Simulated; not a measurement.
# Ru2SrAl2, PBE with spin-orbit coupling: a self-consistent calculation at fixed positions

Program: an electronic-structure code (development build), plane waves with its own PAW datasets. The cell is a known structure type with other elements put in, at an estimated volume. It was generated, and needn't be a real material.

## Input

Lengths are in Å, energies in eV and positions fractional. Keys for the starting density, mixing and convergence are left out.

```yaml
crystal:
  lattice:
    - [0.0, 4.03287, 0.0]
    - [4.03287, 0.0, 0.0]
    - [2.016435, 2.016435, -5.059172]
  atoms:
    - { symbol: Ru, position: [0.378, 0.378, 0.244], spin: 2, spin_axis: [0.34721, 0.34721, -0.87114] }
    - { symbol: Ru, position: [0.622, 0.622, 0.756], spin: 2, spin_axis: [0.34721, 0.34721, -0.87114] }
    - { symbol: Sr, position: [0.0, 0.0, 0.0] }
    - { symbol: Al, position: [0.75, 0.25, 0.5] }
    - { symbol: Al, position: [0.25, 0.75, 0.5] }
kpoints:
  mp_grid: { grid: [5, 5, 4], shift: [0.5, 0.5, 0.5] }
magnetization:
  noncollinear: true
  spin_orbit: true
scf:
  occupations: { method: fermi_dirac }
hamiltonian:
  pseudopotentials: { kind: paw_fr }
  xc: pbe
basis:
  ecutwfc: 420
```

## Result

- Free energy: -16380.6098 eV per cell, -3276.1220 eV per atom (its zero depends on the PAW datasets)
- Energy extrapolated to zero smearing: -16380.5802 eV per cell
- Valence electrons: 48
- k-points at the start of the run: 30
- Spin: spinor wavefunctions, with every site's spin moment under 0.01 μB

Electrons near each atom are the smooth valence density's integral over a sphere (radii in Å: Ru 1.40, Sr 1.40, Al 1.40). The spheres may overlap, only waves up to 11 Å⁻¹ are summed, and the values aren't ionic charges.

| Atom | Electrons |
|---|---|
| Ru 1 | 15.59 |
| Ru 2 | 15.59 |
| Sr 3 | 8.27 |
| Al 4 | 2.83 |
| Al 5 | 2.83 |

Long-wave Fourier components of the smooth valence density, as its integral over the cell times exp(-iG·r), in electrons:

| h k l | d, Å | Re | Im |
|---|---|---|---|
| 0 0 1 | 5.059 | 4.78 | 0.00 |
| 0 1 0 | 3.746 | -10.7 | 0.00 |
| 0 1 1 | 3.746 | -10.7 | 0.00 |
| 1 0 0 | 3.746 | -10.7 | 0.00 |
| 1 0 1 | 3.746 | -10.7 | 0.00 |
| 1 1 1 | 2.852 | 22.0 | 0.00 |
| 1 -1 0 | 2.852 | 22.0 | 0.00 |
| 0 1 2 | 2.587 | 15.0 | 0.00 |
| 0 1 -1 | 2.587 | 15.0 | 0.00 |
| 1 0 2 | 2.587 | 15.0 | 0.00 |
| 1 0 -1 | 2.587 | 15.0 | 0.00 |
| 0 0 2 | 2.530 | -12.2 | 0.00 |
| 1 1 0 | 2.484 | 4.43 | 0.00 |
| 1 1 2 | 2.484 | 4.43 | 0.00 |

This state isn't known to be the ground state.
